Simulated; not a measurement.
# HgY, HSE06: a self-consistent calculation at fixed positions

Program: an electronic-structure code (development build), plane waves with its own PAW datasets. The cell is a known structure type with other elements put in, then strained and with its atoms displaced. It was generated, and needn't be a real material.

## Input

Lengths are in Å, energies in eV and positions fractional. Keys for the starting density, mixing and convergence are left out.

```yaml
crystal:
  lattice:
    - [3.699769, 0.021507, -0.140277]
    - [0.021507, 3.699857, -0.038073]
    - [-0.140277, -0.038073, 3.684192]
  atoms:
    - { symbol: Hg, position: [0.024628, 0.997392, 0.996561] }
    - { symbol: "Y", position: [0.497647, 0.504559, 0.501916] }
kpoints:
  mp_grid: { grid: [3, 3, 3], shift: [0, 0, 0] }
magnetization:
  spin_polarized: false
scf:
  occupations: { method: fermi_dirac }
hamiltonian:
  pseudopotentials: { kind: paw }
  xc: hse06
basis:
  ecutwfc: 420
```

## Result

The hybrid ran on the mesh above. Its free energy and density were then corrected to a 5×5×5 mesh, by adding the change that a PBE run showed between the two meshes.

- Free energy: -17668.9606 eV per cell, -8834.4803 eV per atom (its zero depends on the PAW datasets)
- Valence electrons: 31
- k-points at the start of the run: 14
- Spin: not polarised

Electrons near each atom are the smooth valence density's integral over a sphere (radii in Å: Hg 1.40, Y 1.40). The spheres may overlap, only waves up to 11 Å⁻¹ are summed, and the values aren't ionic charges.

| Atom | Electrons |
|---|---|
| Hg 1 | 18.72 |
| Y 2 | 8.77 |

Long-wave Fourier components of the smooth valence density, as its integral over the cell times exp(-iG·r), in electrons:

| h k l | d, Å | Re | Im |
|---|---|---|---|
| 0 1 0 | 3.699 | 8.17 | 0.43 |
| 1 0 0 | 3.692 | 7.98 | -2.35 |
| 0 0 1 | 3.676 | 8.14 | 0.39 |
| 1 0 -1 | 2.709 | 15.7 | -1.87 |
| 0 1 -1 | 2.634 | 15.4 | -0.13 |
| 1 1 0 | 2.627 | 15.3 | -1.58 |
| 1 -1 0 | 2.599 | 15.0 | -1.67 |
| 0 1 1 | 2.582 | 15.1 | 0.23 |
| 1 0 1 | 2.511 | 14.5 | -1.38 |
| 1 1 -1 | 2.209 | 5.28 | -1.41 |
| 1 -1 -1 | 2.163 | 5.10 | -1.84 |
| 1 -1 1 | 2.084 | 4.93 | -1.32 |
| 1 1 1 | 2.071 | 4.92 | -0.86 |
| 0 2 0 | 1.850 | 9.15 | 0.09 |

This state isn't known to be the ground state.
